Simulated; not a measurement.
# Cr3In, a composed functional: a self-consistent calculation at fixed positions

Program: an electronic-structure code (development build), plane waves with its own PAW datasets. The cell is a known structure type with other elements put in, at an estimated volume. It was generated, and needn't be a real material.

## Input

Lengths are in Å, energies in eV and positions fractional. Keys for the starting density, mixing and convergence are left out.

```yaml
crystal:
  lattice:
    - [3.93834, 0.0, 0.0]
    - [0.0, 3.93834, 0.0]
    - [0.0, 0.0, 3.93834]
  atoms:
    - { symbol: Cr, position: [0.0, 0.5, 0.5] }
    - { symbol: Cr, position: [0.5, 0.0, 0.5] }
    - { symbol: Cr, position: [0.5, 0.5, 0.0] }
    - { symbol: In, position: [0.0, 0.0, 0.0] }
kpoints:
  mp_grid: { grid: [3, 3, 3], shift: [0, 0, 0] }
magnetization:
  spin_polarized: false
scf:
  occupations: { method: fermi_dirac }
hamiltonian:
  pseudopotentials: { kind: paw }
  xc: { preset: r2scan0, exx: 0.099 }
basis:
  ecutwfc: 500
```

## Result

The hybrid ran on the mesh above. Its free energy and density were then corrected to a 5×5×5 mesh, by adding the change that an r2SCAN run showed between the two meshes.

- Free energy: -15752.8545 eV per cell, -3938.2136 eV per atom (its zero depends on the PAW datasets)
- Valence electrons: 55
- k-points at the start of the run: 4
- Spin: not polarised

Electrons near each atom are the smooth valence density's integral over a sphere (radii in Å: Cr 1.40, In 1.40). The spheres may overlap, only waves up to 11 Å⁻¹ are summed, and the values aren't ionic charges.

| Atom | Electrons |
|---|---|
| Cr 1 | 13.30 |
| Cr 2 | 13.30 |
| Cr 3 | 13.30 |
| In 4 | 11.87 |

Long-wave Fourier components of the smooth valence density, as its integral over the cell times exp(-iG·r), in electrons:

| h k l | d, Å | Re | Im |
|---|---|---|---|
| 0 0 1 | 3.938 | -1.68 | 0.00 |
| 0 1 0 | 3.938 | -1.68 | 0.00 |
| 1 0 0 | 3.938 | -1.68 | 0.00 |
| 0 1 1 | 2.785 | -1.74 | 0.00 |
| 0 1 -1 | 2.785 | -1.74 | 0.00 |
| 1 0 1 | 2.785 | -1.74 | 0.00 |
| 1 0 -1 | 2.785 | -1.74 | 0.00 |
| 1 1 0 | 2.785 | -1.74 | 0.00 |
| 1 -1 0 | 2.785 | -1.74 | 0.00 |
| 1 1 1 | 2.274 | 27.9 | 0.00 |
| 1 1 -1 | 2.274 | 27.9 | 0.00 |
| 1 -1 1 | 2.274 | 27.9 | 0.00 |
| 1 -1 -1 | 2.274 | 27.9 | 0.00 |
| 0 0 2 | 1.969 | 23.8 | 0.00 |

This state isn't known to be the ground state.
